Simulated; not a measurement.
# ZrOs, r2SCAN: a self-consistent calculation at fixed positions

Program: an electronic-structure code (development build), plane waves with its own PAW datasets. The cell matches entry 1523503 of the Crystallography Open Database, at 1.023 times its volume per atom.

## Input

Lengths are in Å, energies in eV and positions fractional. Keys for the starting density, mixing and convergence are left out.

```yaml
crystal:
  lattice:
    - [3.287544, 0.0, 0.0]
    - [0.0, 3.287544, 0.0]
    - [0.0, 0.0, 3.287544]
  atoms:
    - { symbol: Zr, position: [0.5, 0.5, 0.5] }
    - { symbol: Os, position: [0.0, 0.0, 0.0] }
kpoints:
  mp_grid: { grid: [6, 6, 6], shift: [0.0, 0.0, 0.0] }
magnetization:
  spin_polarized: false
scf:
  occupations: { method: fermi_dirac }
  lower_state_search: "off"
hamiltonian:
  pseudopotentials: { kind: paw }
  xc: r2scan
basis:
  ecutwfc: 500
```

## Result

- Free energy: -15593.8686 eV per cell, -7796.9343 eV per atom (its zero depends on the PAW datasets)
- Energy extrapolated to zero smearing: -15593.8584 eV per cell
- Valence electrons: 28
- k-points at the start of the run: 20
- Spin: not polarised

Electrons near each atom are the smooth valence density's integral over a sphere (radii in Å: Zr 1.40, Os 1.40). The spheres may overlap, only waves up to 11 Å⁻¹ are summed, and the values aren't ionic charges.

| Atom | Electrons |
|---|---|
| Zr 1 | 10.18 |
| Os 2 | 14.88 |

Long-wave Fourier components of the smooth valence density, as its integral over the cell times exp(-iG·r), in electrons:

| h k l | d, Å | Re | Im |
|---|---|---|---|
| 0 0 1 | 3.288 | 3.41 | 0.00 |
| 0 1 0 | 3.288 | 3.41 | 0.00 |
| 1 0 0 | 3.288 | 3.41 | 0.00 |
| 0 1 1 | 2.325 | 10.6 | 0.00 |
| 0 1 -1 | 2.325 | 10.6 | 0.00 |
| 1 0 1 | 2.325 | 10.6 | 0.00 |
| 1 0 -1 | 2.325 | 10.6 | 0.00 |
| 1 1 0 | 2.325 | 10.6 | 0.00 |
| 1 -1 0 | 2.325 | 10.6 | 0.00 |
| 1 1 1 | 1.898 | 1.72 | 0.00 |
| 1 1 -1 | 1.898 | 1.72 | 0.00 |
| 1 -1 1 | 1.898 | 1.72 | 0.00 |
| 1 -1 -1 | 1.898 | 1.72 | 0.00 |
| 0 0 2 | 1.644 | 5.17 | 0.00 |

This state isn't known to be the ground state.
